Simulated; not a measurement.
# Te2S2Lu, a composed functional: a self-consistent calculation at fixed positions

Program: an electronic-structure code (development build), plane waves with its own PAW datasets. The cell is a crystal's, with a point defect. It was generated, and needn't be a real material.

## Input

Lengths are in Å, energies in eV and positions fractional. Keys for the starting density, mixing and convergence are left out.

```yaml
crystal:
  lattice:
    - [3.870695, -0.033628, 0.016602]
    - [-0.033628, 4.073358, 0.057577]
    - [0.036178, 0.125472, 8.845997]
  atoms:
    - { symbol: Te, position: [0.989241, 0.53023, 0.622073] }
    - { symbol: Te, position: [0.609057, 0.039967, 0.359903] }
    - { symbol: S, position: [0.05783, 0.02254, 0.008929] }
    - { symbol: S, position: [0.519186, 0.513838, 0.006077] }
    - { symbol: Lu, position: [0.522096, 0.004483, 0.702882] }
kpoints:
  mp_grid: { grid: [5, 5, 2], shift: [0.0, 0.5, 0.0] }
magnetization:
  spin_polarized: false
scf:
  occupations: { method: fermi_dirac }
  lower_state_search: "off"
hamiltonian:
  pseudopotentials: { kind: paw }
  xc: { exchange: r2scan, correlation: pbe }
basis:
  ecutwfc: 500
```

## Result

- Free energy: -30542.5729 eV per cell, -6108.5146 eV per atom (its zero depends on the PAW datasets)
- Energy extrapolated to zero smearing: -30542.5173 eV per cell
- Valence electrons: 69
- k-points at the start of the run: 26
- Spin: not polarised

Electrons near each atom are the smooth valence density's integral over a sphere (radii in Å: Te 1.40, S 1.32, Lu 1.40). The spheres may overlap, only waves up to 11 Å⁻¹ are summed, and the values aren't ionic charges.

| Atom | Electrons |
|---|---|
| Te 1 | 14.30 |
| Te 2 | 13.89 |
| S 3 | 4.93 |
| S 4 | 4.93 |
| Lu 5 | 22.85 |

Long-wave Fourier components of the smooth valence density, as its integral over the cell times exp(-iG·r), in electrons:

| h k l | d, Å | Re | Im |
|---|---|---|---|
| 0 0 1 | 8.843 | -16.2 | 20.8 |
| 0 0 2 | 4.421 | -10.7 | -12.5 |
| 0 1 0 | 4.072 | 19.5 | -1.41 |
| 1 0 0 | 3.870 | -16.8 | 9.74 |
| 0 1 1 | 3.739 | -7.72 | 2.63 |
| 0 1 -1 | 3.659 | -1.58 | -2.25 |
| 1 0 1 | 3.557 | 5.00 | -10.3 |
| 1 0 -1 | 3.534 | 0.72 | -2.34 |
| 0 1 2 | 3.038 | -12.5 | 9.26 |
| 0 1 -2 | 2.954 | -19.7 | -7.53 |
| 0 0 3 | 2.948 | 32.1 | -8.77 |
| 1 0 2 | 2.925 | 11.5 | -10.3 |
| 1 0 -2 | 2.900 | 18.9 | 3.13 |
| 1 -1 0 | 2.829 | -28.5 | 2.71 |

This state isn't known to be the ground state.
